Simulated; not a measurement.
# AgFeO2, a composed functional: a self-consistent calculation at fixed positions

Program: an electronic-structure code (development build), plane waves with its own PAW datasets. The cell is a known structure type with other elements put in, then strained and with its atoms displaced. It was generated, and needn't be a real material.

## Input

Lengths are in Å, energies in eV and positions fractional. Keys for the starting density, mixing and convergence are left out.

```yaml
crystal:
  lattice:
    - [0.820706, -3.13807, 0.001494]
    - [0.002586, 1.679254, -2.774939]
    - [5.583644, 3.14974, -0.000394]
  atoms:
    - { symbol: Ag, position: [0.99883, 0.980986, 0.962073] }
    - { symbol: Fe, position: [0.484836, 0.437027, 0.488412], spin: 4.0 }
    - { symbol: O, position: [0.100041, 0.862548, 0.34993] }
    - { symbol: O, position: [0.834371, 0.053622, 0.651653] }
kpoints:
  mp_grid: { grid: [6, 6, 3], shift: [0, 0, 0] }
magnetization:
  spin_polarized: true
scf:
  occupations: { method: fermi_dirac, width: 0.0807 }
hamiltonian:
  pseudopotentials: { kind: paw }
  xc:
    exchange: pbe
    correlation: pbe
    exx: [{ coeff: 0.392, omega: 0.505 }, { coeff: 0.081 }]
basis:
  ecutwfc: 420
```

## Result

- Free energy: -13207.2874 eV per cell, -3301.8218 eV per atom (its zero depends on the PAW datasets)
- Energy extrapolated to zero smearing: -13207.2874 eV per cell
- Valence electrons: 47
- k-points at the start of the run: 56
- Spin: collinear
- Total spin moment of the cell: about 5.0 μB

Electrons near each atom are the smooth valence density's integral over a sphere (radii in Å: Ag 1.40, Fe 1.40, O 0.95). The spheres may overlap, only waves up to 11 Å⁻¹ are summed, and the values aren't ionic charges. The spin moments are the program's own, from other spheres that don't overlap.

| Atom | Electrons | Spin moment, μB |
|---|---|---|
| Ag 1 | 18.19 | 0.01 |
| Fe 2 | 15.35 | 4.08 |
| O 3 | 5.72 | 0.28 |
| O 4 | 5.78 | 0.24 |

Long-wave Fourier components of the smooth valence density, as its integral over the cell times exp(-iG·r), in electrons:

| h k l | d, Å | Re | Im |
|---|---|---|---|
| 0 0 1 | 6.127 | -4.37 | 3.01 |
| 0 0 2 | 3.063 | 19.6 | 7.59 |
| 1 -1 -1 | 2.779 | 7.57 | -0.53 |
| 1 0 0 | 2.775 | 7.02 | 0.26 |
| 0 1 0 | 2.774 | 8.92 | -0.81 |
| 1 -1 0 | 2.686 | 22.6 | -4.44 |
| 0 1 1 | 2.686 | 19.9 | 8.67 |
| 1 0 -1 | 2.685 | 23.4 | -2.03 |
| 1 -1 -2 | 2.400 | 10.0 | -9.64 |
| 1 0 1 | 2.394 | 12.3 | 2.64 |
| 0 1 -1 | 2.394 | 12.7 | -0.04 |
| 0 1 2 | 2.232 | -5.20 | -0.67 |
| 1 0 -2 | 2.232 | -6.75 | -5.29 |
| 1 -1 1 | 2.230 | -5.44 | 3.65 |

This state isn't known to be the ground state.
